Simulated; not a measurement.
# Lu4N12, a composed functional: a self-consistent calculation at fixed positions

Program: an electronic-structure code (development build), plane waves with its own PAW datasets. The cell is a known structure type with other elements put in, at an estimated volume. It was generated, and needn't be a real material.

## Input

Lengths are in Å, energies in eV and positions fractional. Keys for the starting density, mixing and convergence are left out.

```yaml
crystal:
  lattice:
    - [6.112298, 0.0, 0.0]
    - [0.0, 6.590468, 0.0]
    - [0.0, 0.0, 4.226558]
  atoms:
    - { symbol: Lu, position: [0.366, 0.25, 0.059] }
    - { symbol: Lu, position: [0.134, 0.75, 0.559] }
    - { symbol: Lu, position: [0.866, 0.25, 0.441] }
    - { symbol: Lu, position: [0.634, 0.75, 0.941] }
    - { symbol: "N", position: [0.165, 0.06, 0.363] }
    - { symbol: "N", position: [0.335, 0.94, 0.863] }
    - { symbol: "N", position: [0.665, 0.44, 0.137] }
    - { symbol: "N", position: [0.835, 0.56, 0.637] }
    - { symbol: "N", position: [0.835, 0.94, 0.637] }
    - { symbol: "N", position: [0.665, 0.06, 0.137] }
    - { symbol: "N", position: [0.335, 0.56, 0.863] }
    - { symbol: "N", position: [0.165, 0.44, 0.363] }
    - { symbol: "N", position: [0.528, 0.25, 0.601] }
    - { symbol: "N", position: [0.972, 0.75, 0.101] }
    - { symbol: "N", position: [0.028, 0.25, 0.899] }
    - { symbol: "N", position: [0.472, 0.75, 0.399] }
kpoints:
  mp_grid: { grid: [3, 3, 4], shift: [0.0, 0.0, 0.0] }
magnetization:
  spin_polarized: false
scf:
  occupations: { method: tetrahedron }
  lower_state_search: "off"
hamiltonian:
  pseudopotentials: { kind: paw }
  xc: { exchange: r2scan, correlation: pbesol }
basis:
  ecutwfc: 500
```

## Result

- Free energy: -63627.6893 eV per cell, -3976.7306 eV per atom (its zero depends on the PAW datasets)
- Valence electrons: 160
- k-points at the start of the run: 12
- Spin: not polarised

Electrons near each atom are the smooth valence density's integral over a sphere (radii in Å: Lu 1.40, N 1.02). The spheres may overlap, only waves up to 11 Å⁻¹ are summed, and the values aren't ionic charges.

| Atom | Electrons |
|---|---|
| Lu 1 | 23.66 |
| Lu 2 | 23.66 |
| Lu 3 | 23.66 |
| Lu 4 | 23.66 |
| N 5 | 4.57 |
| N 6 | 4.57 |
| N 7 | 4.57 |
| N 8 | 4.57 |
| N 9 | 4.57 |
| N 10 | 4.57 |
| N 11 | 4.57 |
| N 12 | 4.57 |
| N 13 | 4.53 |
| N 14 | 4.53 |
| N 15 | 4.53 |
| N 16 | 4.53 |

Long-wave Fourier components of the smooth valence density, as its integral over the cell times exp(-iG·r), in electrons:

| h k l | d, Å | Re | Im |
|---|---|---|---|
| 0 1 1 | 3.558 | -26.8 | 0.00 |
| 0 1 -1 | 3.558 | 26.8 | 0.00 |
| 1 0 1 | 3.476 | -44.5 | 0.00 |
| 1 0 -1 | 3.476 | -44.5 | 0.00 |
| 0 2 0 | 3.295 | -66.2 | 0.00 |
| 1 1 1 | 3.075 | -45.0 | 0.00 |
| 1 1 -1 | 3.075 | -45.0 | 0.00 |
| 1 -1 1 | 3.075 | 45.0 | 0.00 |
| 1 -1 -1 | 3.075 | 45.0 | 0.00 |
| 2 0 0 | 3.056 | -8.29 | 0.00 |
| 2 1 0 | 2.773 | 53.0 | 0.00 |
| 2 -1 0 | 2.773 | -53.0 | 0.00 |
| 2 0 1 | 2.477 | 9.50 | 0.00 |
| 2 0 -1 | 2.477 | -9.50 | 0.00 |

This state isn't known to be the ground state.
